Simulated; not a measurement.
# Gd2Os2, a composed functional: a self-consistent calculation at fixed positions

Program: an electronic-structure code (development build), plane waves with its own PAW datasets. The cell is a known structure type with other elements put in, at an estimated volume. It was generated, and needn't be a real material.

## Input

Lengths are in Å, energies in eV and positions fractional. Keys for the starting density, mixing and convergence are left out.

```yaml
crystal:
  lattice:
    - [4.48588937, 0.0, 0.0]
    - [0.0, 4.48588937, 0.0]
    - [0.0, 0.0, 4.29874533]
  atoms:
    - { symbol: Gd, position: [0.0, 0.5, 0.5] }
    - { symbol: Gd, position: [0.5, 0.0, 0.5] }
    - { symbol: Os, position: [0.5, 0.5, 0.0] }
    - { symbol: Os, position: [0.0, 0.0, 0.0] }
kpoints:
  mp_grid: { grid: [4, 4, 4], shift: [0.5, 0.5, 0.0] }
magnetization:
  spin_polarized: false
scf:
  occupations: { method: fermi_dirac }
  lower_state_search: standard
hamiltonian:
  pseudopotentials: { kind: paw }
  xc: { exchange: r2scan, correlation: pbe }
basis:
  ecutwfc: 500
```

## Result

- Free energy: -41463.1697 eV per cell, -10365.7924 eV per atom (its zero depends on the PAW datasets)
- Energy extrapolated to zero smearing: -41463.0057 eV per cell
- Valence electrons: 68
- k-points at the start of the run: 32 (the crystal's symmetry wasn't imposed)
- Spin: not polarised

Electrons near each atom are the smooth valence density's integral over a sphere (radii in Å: Gd 1.40, Os 1.40). The spheres may overlap, only waves up to 11 Å⁻¹ are summed, and the values aren't ionic charges.

| Atom | Electrons |
|---|---|
| Gd 1 | 15.97 |
| Gd 2 | 15.97 |
| Os 3 | 14.62 |
| Os 4 | 14.62 |

Long-wave Fourier components of the smooth valence density, as its integral over the cell times exp(-iG·r), in electrons:

| h k l | d, Å | Re | Im |
|---|---|---|---|
| 0 0 1 | 4.299 | -2.64 | 0.00 |
| 1 1 0 | 3.172 | -2.77 | 0.00 |
| 1 -1 0 | 3.172 | -2.77 | 0.00 |
| 1 1 1 | 2.552 | 33.0 | 0.00 |
| 1 1 -1 | 2.552 | 33.0 | 0.00 |
| 1 -1 1 | 2.552 | 33.0 | 0.00 |
| 1 -1 -1 | 2.552 | 33.0 | 0.00 |
| 0 2 0 | 2.243 | 28.1 | 0.00 |
| 2 0 0 | 2.243 | 28.1 | 0.00 |
| 0 0 2 | 2.149 | 25.8 | 0.00 |
| 0 2 1 | 1.988 | -3.02 | 0.00 |
| 0 2 -1 | 1.988 | -3.02 | 0.00 |
| 2 0 1 | 1.988 | -3.02 | 0.00 |
| 2 0 -1 | 1.988 | -3.02 | 0.00 |

This state isn't known to be the ground state.
